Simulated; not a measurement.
# Ge2Nd2Ti2, HSE06: a self-consistent calculation at fixed positions

Program: an electronic-structure code (development build), plane waves with its own PAW datasets. The cell is a known structure type with other elements put in, at an estimated volume. It was generated, and needn't be a real material.

## Input

Lengths are in Å, energies in eV and positions fractional. Keys for the starting density, mixing and convergence are left out.

```yaml
crystal:
  lattice:
    - [4.13450918, 0.0, 0.0]
    - [0.0, 4.13450918, 0.0]
    - [0.0, 0.0, 7.78193926]
  atoms:
    - { symbol: Ge, position: [0.25, 0.25, 0.253] }
    - { symbol: Ge, position: [0.75, 0.75, 0.747] }
    - { symbol: Nd, position: [0.25, 0.25, 0.658], spin: 3.0 }
    - { symbol: Nd, position: [0.75, 0.75, 0.342], spin: 3.0 }
    - { symbol: Ti, position: [0.75, 0.25, 0.0], spin: 1.0 }
    - { symbol: Ti, position: [0.25, 0.75, 0.0], spin: 1.0 }
kpoints:
  mp_grid: { grid: [3, 3, 1], shift: [0, 0, 0] }
magnetization:
  spin_polarized: true
scf:
  occupations: { method: fermi_dirac }
hamiltonian:
  pseudopotentials: { kind: paw }
  xc: hse06
basis:
  ecutwfc: 420
```

## Result

The hybrid ran on the mesh above. Its free energy and density were then corrected to a 4×4×3 mesh, by adding the change that a PBE run showed between the two meshes.

- Free energy: -28261.6478 eV per cell, -4710.2746 eV per atom (its zero depends on the PAW datasets)
- Valence electrons: 80
- Spin: collinear
- Total spin moment of the cell: about 8.4 μB

Electrons near each atom are the smooth valence density's integral over a sphere (radii in Å: Ge 1.40, Nd 1.40, Ti 1.40). The spheres may overlap, only waves up to 11 Å⁻¹ are summed, and the values aren't ionic charges. The spin moments are the program's own, from other spheres that don't overlap.

| Atom | Electrons | Spin moment, μB |
|---|---|---|
| Ge 1 | 13.19 | -0.05 |
| Ge 2 | 13.19 | -0.05 |
| Nd 3 | 11.52 | 3.08 |
| Nd 4 | 11.52 | 3.08 |
| Ti 5 | 10.69 | 0.67 |
| Ti 6 | 10.69 | 0.67 |

Long-wave Fourier components of the smooth valence density, as its integral over the cell times exp(-iG·r), in electrons:

| h k l | d, Å | Re | Im |
|---|---|---|---|
| 0 0 1 | 7.782 | 8.15 | 0.00 |
| 0 0 2 | 3.891 | -11.9 | 0.00 |
| 0 1 1 | 3.651 | -8.02 | 0.00 |
| 0 1 -1 | 3.651 | 8.02 | 0.00 |
| 1 0 1 | 3.651 | -8.03 | 0.00 |
| 1 0 -1 | 3.651 | 8.03 | 0.00 |
| 1 1 0 | 2.924 | -17.7 | 0.00 |
| 1 -1 0 | 2.924 | 17.7 | 0.00 |
| 0 1 2 | 2.833 | -10.1 | 0.00 |
| 0 1 -2 | 2.833 | 10.1 | 0.00 |
| 1 0 2 | 2.833 | -10.1 | 0.00 |
| 1 0 -2 | 2.833 | 10.1 | 0.00 |
| 1 1 1 | 2.737 | 19.9 | 0.00 |
| 1 1 -1 | 2.737 | 19.9 | 0.00 |

A later search on this cell and these settings reached a state 23 meV per atom lower, so the state above isn't the ground state. A hybrid can settle in a wrong state on a partly filled d or f shell, so these values are doubtful.
